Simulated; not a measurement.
# Sm2S4Rb2, PBE +U: a self-consistent calculation at fixed positions

Program: an electronic-structure code (development build), plane waves with its own PAW datasets. The cell is a known structure type with other elements put in, at an estimated volume. It was generated, and needn't be a real material.

## Input

Lengths are in Å, energies in eV and positions fractional. Keys for the starting density, mixing and convergence are left out.

```yaml
crystal:
  lattice:
    - [2.03239381, 3.52020618, 0.0]
    - [-2.03239381, 3.52020618, 0.0]
    - [-4.06478763, 2.34679751, 15.19248471]
  atoms:
    - { symbol: Sm, position: [0.5, 0.0, 0.25], spin: 5.0 }
    - { symbol: Sm, position: [0.5, 0.0, 0.75], spin: 5.0 }
    - { symbol: S, position: [0.2315, 0.537, 0.34725] }
    - { symbol: S, position: [0.2315, 0.537, 0.84725] }
    - { symbol: S, position: [0.7685, 0.463, 0.15275] }
    - { symbol: S, position: [0.7685, 0.463, 0.65275] }
    - { symbol: Rb, position: [0.0, 0.0, 0.0] }
    - { symbol: Rb, position: [0.0, 0.0, 0.5] }
kpoints:
  mp_grid: { grid: [5, 5, 2], shift: [0.0, 0.0, 0.5] }
magnetization:
  spin_polarized: true
scf:
  occupations: { method: fermi_dirac }
hamiltonian:
  pseudopotentials: { kind: paw }
  xc: pbe
  hubbard:
    projectors: all-electron-ortho-atomic
    sites: [{ species: Sm, l: f, u_eff: 6.24 }]
total_charge: 2
basis:
  ecutwfc: 420
```

## Result

- Free energy: -26656.1645 eV per cell, -3332.0206 eV per atom (its zero depends on the PAW datasets)
- Energy extrapolated to zero smearing: -26656.0317 eV per cell
- Valence electrons: 72
- k-points at the start of the run: 25 (the crystal's symmetry wasn't imposed)
- Spin: collinear
- Total spin moment of the cell: about 9.1 μB

Electrons near each atom are the smooth valence density's integral over a sphere (radii in Å: Sm 1.40, S 1.32, Rb 1.40). The spheres may overlap, only waves up to 11 Å⁻¹ are summed, and the values aren't ionic charges. The spin moments are the program's own, from other spheres that don't overlap.

| Atom | Electrons | Spin moment, μB |
|---|---|---|
| Sm 1 | 13.50 | 4.98 |
| Sm 2 | 13.50 | 4.98 |
| S 3 | 5.22 | -0.21 |
| S 4 | 5.22 | -0.21 |
| S 5 | 5.22 | -0.21 |
| S 6 | 5.22 | -0.21 |
| Rb 7 | 7.44 | -0.01 |
| Rb 8 | 7.44 | -0.01 |

Long-wave Fourier components of the smooth valence density, as its integral over the cell times exp(-iG·r), in electrons:

| h k l | d, Å | Re | Im |
|---|---|---|---|
| 0 0 2 | 7.596 | -20.0 | 0.00 |
| 0 0 4 | 3.798 | 20.3 | 0.00 |
| 0 1 2 | 3.479 | -7.89 | 0.00 |
| 1 0 0 | 3.479 | -7.89 | 0.00 |
| 1 1 0 | 3.479 | -7.89 | 0.00 |
| 1 0 -2 | 3.363 | 16.3 | 0.00 |
| 0 1 0 | 3.363 | 16.3 | 0.00 |
| 1 1 2 | 3.363 | 16.3 | 0.00 |
| 0 1 4 | 2.995 | 34.8 | 0.00 |
| 1 0 2 | 2.995 | 34.8 | 0.00 |
| 1 1 -2 | 2.995 | 34.8 | 0.00 |
| 1 0 -4 | 2.786 | -3.26 | 0.00 |
| 0 1 -2 | 2.786 | -3.27 | 0.00 |
| 1 1 4 | 2.786 | -3.27 | 0.00 |

This state isn't known to be the ground state. An open f shell has many self-consistent states, and a run often ends in a higher one.
